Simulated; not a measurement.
# Pd2ZnCl3, r2SCAN: a self-consistent calculation at fixed positions

Program: an electronic-structure code (development build), plane waves with its own PAW datasets. The cell is a crystal's, with a point defect. It was generated, and needn't be a real material.

## Input

Lengths are in Å, energies in eV and positions fractional. Keys for the starting density, mixing and convergence are left out.

```yaml
crystal:
  lattice:
    - [3.677013, -0.00148, 0.000762]
    - [-0.001297, 3.222562, 0.001487]
    - [0.002201, 0.004897, 10.611414]
  atoms:
    - { symbol: Pd, position: [0.006591, 0.601337, 0.017647] }
    - { symbol: Pd, position: [0.352882, 0.088425, 0.519065] }
    - { symbol: Zn, position: [0.262601, 0.03342, 0.118476] }
    - { symbol: Cl, position: [0.336915, 0.540864, 0.638153] }
    - { symbol: Cl, position: [0.656537, 0.603535, 0.368867] }
    - { symbol: Cl, position: [0.733742, 0.974027, 0.874968] }
kpoints:
  mp_grid: { grid: [5, 6, 2], shift: [0.5, 0.0, 0.5] }
magnetization:
  spin_polarized: false
scf:
  occupations: { method: fermi_dirac, width: 0.1249 }
  lower_state_search: "off"
hamiltonian:
  pseudopotentials: { kind: paw }
  xc: r2scan
basis:
  ecutwfc: 500
```

## Result

- Free energy: -20546.4646 eV per cell, -3424.4108 eV per atom (its zero depends on the PAW datasets)
- Energy extrapolated to zero smearing: -20546.4024 eV per cell
- Valence electrons: 69
- k-points at the start of the run: 30
- Spin: not polarised

Electrons near each atom are the smooth valence density's integral over a sphere (radii in Å: Pd 1.40, Zn 1.40, Cl 1.28). The spheres may overlap, only waves up to 11 Å⁻¹ are summed, and the values aren't ionic charges.

| Atom | Electrons |
|---|---|
| Pd 1 | 17.75 |
| Pd 2 | 17.84 |
| Zn 3 | 11.88 |
| Cl 4 | 6.81 |
| Cl 5 | 6.20 |
| Cl 6 | 6.32 |

Long-wave Fourier components of the smooth valence density, as its integral over the cell times exp(-iG·r), in electrons:

| h k l | d, Å | Re | Im |
|---|---|---|---|
| 0 0 1 | 10.611 | 4.47 | -2.78 |
| 0 0 2 | 5.306 | 29.5 | -11.7 |
| 1 0 0 | 3.677 | -0.40 | -15.9 |
| 0 0 3 | 3.537 | -1.47 | -4.44 |
| 1 0 1 | 3.475 | 19.9 | 3.54 |
| 1 0 -1 | 3.474 | 25.2 | 7.82 |
| 0 1 0 | 3.223 | 6.02 | 3.00 |
| 0 1 1 | 3.084 | -5.76 | 9.01 |
| 0 1 -1 | 3.083 | -7.50 | 11.7 |
| 1 0 2 | 3.023 | -15.1 | -10.9 |
| 1 0 -2 | 3.022 | 25.0 | -9.07 |
| 0 1 2 | 2.755 | -1.24 | -4.18 |
| 0 1 -2 | 2.753 | 5.03 | 4.82 |
| 0 0 4 | 2.653 | 2.47 | -10.5 |

This state isn't known to be the ground state.
